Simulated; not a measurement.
# SnZn2Na3O6, LDA with spin-orbit coupling: a self-consistent calculation at fixed positions

Program: an electronic-structure code (development build), plane waves with its own PAW datasets. The cell is a known structure type with other elements put in, at an estimated volume. It was generated, and needn't be a real material.

## Input

Lengths are in Å, energies in eV and positions fractional. Keys for the starting density, mixing and convergence are left out.

```yaml
crystal:
  lattice:
    - [2.782616, 4.807138, 0.0]
    - [2.782616, -4.807138, 0.0]
    - [1.883411, 0.0, -5.474362]
  atoms:
    - { symbol: Sn, position: [0.0, 0.0, 0.0] }
    - { symbol: Zn, position: [0.6664, 0.3336, 0.0] }
    - { symbol: Zn, position: [0.3336, 0.6664, 0.0] }
    - { symbol: Na, position: [0.5, 0.5, 0.5] }
    - { symbol: Na, position: [0.8328, 0.1672, 0.5] }
    - { symbol: Na, position: [0.1672, 0.8328, 0.5] }
    - { symbol: O, position: [0.6316, 0.943, 0.2094] }
    - { symbol: O, position: [0.057, 0.3684, 0.7906] }
    - { symbol: O, position: [0.3684, 0.057, 0.7906] }
    - { symbol: O, position: [0.943, 0.6316, 0.2094] }
    - { symbol: O, position: [0.7579, 0.7579, 0.8039] }
    - { symbol: O, position: [0.2421, 0.2421, 0.1961] }
kpoints:
  mp_grid: { grid: [4, 4, 4], shift: [0.5, 0.5, 0.0] }
magnetization:
  noncollinear: true
  spin_orbit: true
scf:
  occupations: { method: fermi_dirac }
hamiltonian:
  pseudopotentials: { kind: paw_fr }
  xc: lda
basis:
  ecutwfc: 420
```

## Result

- Free energy: -20107.9237 eV per cell, -1675.6603 eV per atom (its zero depends on the PAW datasets)
- Energy extrapolated to zero smearing: -20107.8064 eV per cell
- Valence electrons: 101
- k-points at the start of the run: 22
- Spin: spinor wavefunctions, with every site's spin moment under 0.01 μB

Electrons near each atom are the smooth valence density's integral over a sphere (radii in Å: Sn 1.40, Zn 1.40, Na 1.40, O 0.95). The spheres may overlap, only waves up to 11 Å⁻¹ are summed, and the values aren't ionic charges.

| Atom | Electrons |
|---|---|
| Sn 1 | 13.04 |
| Zn 2 | 11.19 |
| Zn 3 | 11.19 |
| Na 4 | 8.38 |
| Na 5 | 8.43 |
| Na 6 | 8.43 |
| O 7 | 5.60 |
| O 8 | 5.60 |
| O 9 | 5.60 |
| O 10 | 5.60 |
| O 11 | 5.61 |
| O 12 | 5.61 |

Long-wave Fourier components of the smooth valence density, as its integral over the cell times exp(-iG·r), in electrons:

| h k l | d, Å | Re | Im |
|---|---|---|---|
| 0 0 1 | 5.474 | 17.8 | 0.00 |
| 1 -1 0 | 4.807 | 3.33 | 0.00 |
| 0 1 0 | 4.616 | 3.89 | 0.00 |
| 1 0 0 | 4.616 | 3.89 | 0.00 |
| 0 1 1 | 4.163 | 2.42 | 0.00 |
| 1 0 1 | 4.163 | 2.42 | 0.00 |
| 1 -1 1 | 3.612 | 1.65 | 0.00 |
| 1 -1 -1 | 3.612 | 1.65 | 0.00 |
| 0 1 -1 | 3.118 | -0.49 | 0.00 |
| 1 0 -1 | 3.118 | -0.49 | 0.00 |
| 1 1 1 | 2.746 | 4.18 | 0.00 |
| 0 0 2 | 2.737 | 21.4 | 0.00 |
| 1 -2 0 | 2.737 | 0.75 | 0.00 |
| 2 -1 0 | 2.737 | 0.75 | 0.00 |

This state isn't known to be the ground state.
